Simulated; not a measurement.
# Mn4As4, a composed functional: a self-consistent calculation at fixed positions

Program: an electronic-structure code (development build), plane waves with its own PAW datasets. The cell is strained, with displaced atoms. It was generated, and needn't be a real material.

## Input

Lengths are in Å, energies in eV and positions fractional. Keys for the starting density, mixing and convergence are left out.

```yaml
crystal:
  lattice:
    - [5.571005, 3.200773, 0.006031]
    - [-1.854975, 3.197263, 0.003589]
    - [0.001873, 0.007438, 5.690456]
  atoms:
    - { symbol: Mn, position: [0.999167, 0.028884, 0.942523] }
    - { symbol: Mn, position: [0.523852, 0.549704, 0.985188] }
    - { symbol: Mn, position: [0.004318, 0.034352, 0.483104] }
    - { symbol: Mn, position: [0.457053, 0.461999, 0.513083] }
    - { symbol: As, position: [0.196401, 0.518585, 0.267403] }
    - { symbol: As, position: [0.648927, 0.008406, 0.241403] }
    - { symbol: As, position: [0.346821, 0.047671, 0.782154] }
    - { symbol: As, position: [0.792497, 0.529426, 0.759687] }
kpoints:
  mp_grid: { grid: [3, 5, 3], shift: [0.5, 0.0, 0.5] }
magnetization:
  spin_polarized: false
scf:
  occupations: { method: gaussian, width: 0.2431 }
  lower_state_search: "off"
hamiltonian:
  pseudopotentials: { kind: paw }
  xc: { exchange: r2scan, correlation: pbe }
basis:
  ecutwfc: 500
```

## Result

- Free energy: -35065.6510 eV per cell, -4383.2064 eV per atom (its zero depends on the PAW datasets)
- Energy extrapolated to zero smearing: -35065.4284 eV per cell
- Valence electrons: 120
- k-points at the start of the run: 23
- Spin: not polarised

Electrons near each atom are the smooth valence density's integral over a sphere (radii in Å: Mn 1.40, As 1.40). The spheres may overlap, only waves up to 11 Å⁻¹ are summed, and the values aren't ionic charges.

| Atom | Electrons |
|---|---|
| Mn 1 | 14.38 |
| Mn 2 | 14.99 |
| Mn 3 | 14.27 |
| Mn 4 | 14.77 |
| As 5 | 14.28 |
| As 6 | 14.11 |
| As 7 | 14.37 |
| As 8 | 14.39 |

Long-wave Fourier components of the smooth valence density, as its integral over the cell times exp(-iG·r), in electrons:

| h k l | d, Å | Re | Im |
|---|---|---|---|
| 1 0 0 | 6.425 | -7.10 | -1.83 |
| 0 0 1 | 5.690 | 1.93 | 5.47 |
| 1 0 1 | 4.264 | -6.54 | 6.57 |
| 1 0 -1 | 4.256 | 0.43 | 5.47 |
| 0 1 0 | 3.696 | 0.08 | -4.33 |
| 2 0 0 | 3.212 | 17.2 | 0.51 |
| 1 -1 0 | 3.210 | 27.5 | 3.15 |
| 1 1 0 | 3.198 | 19.3 | -0.97 |
| 0 1 1 | 3.103 | 4.76 | 5.93 |
| 0 1 -1 | 3.097 | 0.58 | 5.40 |
| 0 0 2 | 2.845 | -0.63 | 15.2 |
| 2 0 1 | 2.800 | -29.0 | -2.28 |
| 1 -1 -1 | 2.797 | -34.9 | -12.6 |
| 2 0 -1 | 2.795 | 28.8 | -8.08 |

This state isn't known to be the ground state.
